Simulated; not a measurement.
# ZrZnAg2SbMgCu, r2SCAN: a self-consistent calculation at fixed positions

Program: an electronic-structure code (development build), plane waves with its own PAW datasets. The cell is a stack of two films. It was generated, and needn't be a real material.

## Input

Lengths are in Å, energies in eV and positions fractional. Keys for the starting density, mixing and convergence are left out.

```yaml
crystal:
  lattice:
    - [4.571851, 0.021031, -0.028006]
    - [2.304139, 4.047401, 0.000732]
    - [-0.050256, 0.030532, 8.300013]
  atoms:
    - { symbol: Zr, position: [0.840603, 0.692827, 0.323817] }
    - { symbol: Zn, position: [0.205107, 0.034483, 0.079738] }
    - { symbol: Ag, position: [0.205461, 0.049141, 0.443596] }
    - { symbol: Ag, position: [0.603173, 0.319741, 0.159195] }
    - { symbol: Sb, position: [0.139996, 0.748526, 0.66962] }
    - { symbol: Mg, position: [0.760924, 0.468589, 0.864675] }
    - { symbol: Cu, position: [0.436566, 0.14767, 0.751374] }
kpoints:
  mp_grid: { grid: [5, 5, 2], shift: [0.0, 0.5, 0.5] }
magnetization:
  spin_polarized: true
scf:
  occupations: { method: fermi_dirac, width: 0.0343 }
hamiltonian:
  pseudopotentials: { kind: paw }
  xc: r2scan
basis:
  ecutwfc: 500
```

## Result

- Free energy: -37783.5498 eV per cell, -5397.6500 eV per atom (its zero depends on the PAW datasets)
- Energy extrapolated to zero smearing: -37783.5421 eV per cell
- Valence electrons: 106
- k-points at the start of the run: 25
- Spin: collinear
- Total spin moment of the cell: about 0.1 μB

Electrons near each atom are the smooth valence density's integral over a sphere (radii in Å: Zr 1.40, Zn 1.40, Ag 1.40, Sb 1.40, Mg 1.40, Cu 1.40). The spheres may overlap, only waves up to 11 Å⁻¹ are summed, and the values aren't ionic charges. The spin moments are the program's own, from other spheres that don't overlap.

| Atom | Electrons | Spin moment, μB |
|---|---|---|
| Zr 1 | 9.83 | 0.04 |
| Zn 2 | 11.17 | 0.00 |
| Ag 3 | 18.29 | 0.00 |
| Ag 4 | 18.20 | 0.00 |
| Sb 5 | 13.25 | 0.00 |
| Mg 6 | 8.86 | 0.00 |
| Cu 7 | 18.42 | 0.00 |

Long-wave Fourier components of the smooth valence density, as its integral over the cell times exp(-iG·r), in electrons:

| h k l | d, Å | Re | Im |
|---|---|---|---|
| 0 0 1 | 8.299 | -2.27 | 1.03 |
| 0 0 2 | 4.150 | -17.6 | -6.99 |
| 0 1 0 | 4.037 | 16.5 | -16.7 |
| 1 1 0 | 3.994 | 1.27 | -8.57 |
| 1 0 0 | 3.962 | -8.48 | -14.9 |
| 0 1 1 | 3.641 | -14.4 | -11.7 |
| 0 1 -1 | 3.619 | -9.03 | -15.6 |
| 1 1 -1 | 3.609 | 18.1 | 10.5 |
| 1 0 -1 | 3.596 | -22.9 | 20.6 |
| 1 1 1 | 3.589 | -3.06 | -10.6 |
| 1 0 1 | 3.556 | -1.34 | 10.9 |
| 0 1 2 | 2.904 | 4.43 | 2.22 |
| 1 1 -2 | 2.888 | -9.10 | -6.26 |
| 1 0 -2 | 2.886 | 24.7 | -18.0 |

This state isn't known to be the ground state.
